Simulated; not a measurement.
# Sb2O6Cr, a composed functional: a self-consistent calculation at fixed positions

Program: an electronic-structure code (development build), plane waves with its own PAW datasets. The cell is a known structure type with other elements put in, at an estimated volume. It was generated, and needn't be a real material.

## Input

Lengths are in Å, energies in eV and positions fractional. Keys for the starting density, mixing and convergence are left out.

```yaml
crystal:
  lattice:
    - [2.490322, 4.313362, 0.0]
    - [-2.490322, 4.313362, 0.0]
    - [0.0, 0.0, 5.053032]
  atoms:
    - { symbol: Sb, position: [0.6667, 0.6666, 0.5] }
    - { symbol: O, position: [0.38, 0.62, 0.29] }
    - { symbol: O, position: [0.0, 0.38, 0.29] }
    - { symbol: O, position: [0.62, 0.0, 0.29] }
    - { symbol: O, position: [0.0, 0.62, 0.71] }
    - { symbol: O, position: [0.62, 0.38, 0.71] }
    - { symbol: O, position: [0.38, 0.0, 0.71] }
    - { symbol: Cr, position: [0.0, 0.0, 0.0] }
    - { symbol: Sb, position: [0.3333, 0.3334, 0.5] }
kpoints:
  mp_grid: { grid: [3, 3, 2], shift: [0, 0, 0] }
magnetization:
  spin_polarized: false
scf:
  occupations: { method: gaussian, width: 0.0103 }
hamiltonian:
  pseudopotentials: { kind: paw }
  xc: { exchange: pbe, correlation: pbe, exx: { coeff: 0.327 } }
basis:
  ecutwfc: 420
```

## Result

The hybrid ran on the mesh above. Its free energy and density were then corrected to a 4×4×4 mesh, by adding the change that a PBE run showed between the two meshes.

- Free energy: -19751.7498 eV per cell, -2194.6389 eV per atom (its zero depends on the PAW datasets)
- Valence electrons: 80
- k-points at the start of the run: 8
- Spin: not polarised

Electrons near each atom are the smooth valence density's integral over a sphere (radii in Å: Sb 1.40, O 0.95, Cr 1.40). The spheres may overlap, only waves up to 11 Å⁻¹ are summed, and the values aren't ionic charges.

| Atom | Electrons |
|---|---|
| Sb 1 | 14.98 |
| O 2 | 5.94 |
| O 3 | 5.94 |
| O 4 | 5.94 |
| O 5 | 5.94 |
| O 6 | 5.94 |
| O 7 | 5.94 |
| Cr 8 | 12.50 |
| Sb 9 | 14.98 |

Long-wave Fourier components of the smooth valence density, as its integral over the cell times exp(-iG·r), in electrons:

| h k l | d, Å | Re | Im |
|---|---|---|---|
| 0 0 1 | 5.053 | -20.0 | 0.00 |
| 0 1 0 | 4.313 | -4.80 | 0.00 |
| 1 1 0 | 4.313 | -4.78 | 0.00 |
| 1 0 0 | 4.313 | -4.78 | 0.00 |
| 0 1 1 | 3.281 | 20.1 | 0.00 |
| 0 1 -1 | 3.281 | 20.1 | 0.00 |
| 1 1 1 | 3.281 | 20.1 | 0.00 |
| 1 1 -1 | 3.281 | 20.1 | 0.00 |
| 1 0 1 | 3.281 | 20.1 | 0.00 |
| 1 0 -1 | 3.281 | 20.1 | 0.00 |
| 0 0 2 | 2.526 | 2.59 | 0.00 |
| 1 2 0 | 2.490 | 12.0 | 0.00 |
| 1 -1 0 | 2.490 | 12.0 | 0.00 |
| 2 1 0 | 2.490 | 12.0 | 0.00 |

This state isn't known to be the ground state.
